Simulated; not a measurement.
# SrCl2, PBE: a self-consistent calculation at fixed positions

Program: an electronic-structure code (development build), plane waves with its own PAW datasets. The cell is a crystal's, with a point defect. It was generated, and needn't be a real material.

## Input

Lengths are in Å, energies in eV and positions fractional. Keys for the starting density, mixing and convergence are left out.

```yaml
crystal:
  lattice:
    - [-0.009073, 4.488328, -0.002578]
    - [4.464854, -0.009073, 0.000677]
    - [2.227065, 2.242768, -5.459856]
  atoms:
    - { symbol: Sr, position: [0.159356, 0.114843, 0.785546] }
    - { symbol: Cl, position: [0.418401, 0.399029, 0.297239] }
    - { symbol: Cl, position: [0.62348, 0.610761, 0.784989] }
kpoints:
  mp_grid: { grid: [4, 4, 4], shift: [0.0, 0.5, 0.0] }
magnetization:
  spin_polarized: false
scf:
  occupations: { method: fermi_dirac }
  lower_state_search: "off"
hamiltonian:
  pseudopotentials: { kind: paw }
  xc: pbe
basis:
  ecutwfc: 420
```

## Result

- Free energy: -5709.2225 eV per cell, -1903.0742 eV per atom (its zero depends on the PAW datasets)
- Energy extrapolated to zero smearing: -5709.2225 eV per cell
- Valence electrons: 24
- k-points at the start of the run: 32
- Spin: not polarised

Electrons near each atom are the smooth valence density's integral over a sphere (radii in Å: Sr 1.40, Cl 1.28). The spheres may overlap, only waves up to 11 Å⁻¹ are summed, and the values aren't ionic charges.

| Atom | Electrons |
|---|---|
| Sr 1 | 7.95 |
| Cl 2 | 6.23 |
| Cl 3 | 6.23 |

Long-wave Fourier components of the smooth valence density, as its integral over the cell times exp(-iG·r), in electrons:

| h k l | d, Å | Re | Im |
|---|---|---|---|
| 0 0 1 | 5.459 | 0.96 | 7.09 |
| 1 0 1 | 4.153 | 0.58 | 4.29 |
| 1 0 0 | 4.149 | -4.67 | -4.22 |
| 0 1 0 | 4.133 | -3.26 | -3.88 |
| 0 1 1 | 4.132 | -0.60 | 5.33 |
| 1 -1 0 | 3.172 | 12.4 | -2.13 |
| 1 1 1 | 3.159 | 11.3 | -4.76 |
| 1 0 2 | 2.828 | 3.83 | 0.98 |
| 1 0 -1 | 2.825 | 1.03 | -2.53 |
| 0 1 -1 | 2.821 | 2.04 | -2.81 |
| 0 1 2 | 2.821 | 2.88 | 1.16 |
| 1 -1 1 | 2.744 | 1.61 | 3.86 |
| 1 -1 -1 | 2.741 | -0.40 | -4.25 |
| 1 1 2 | 2.735 | 0.75 | 4.81 |

This state isn't known to be the ground state.
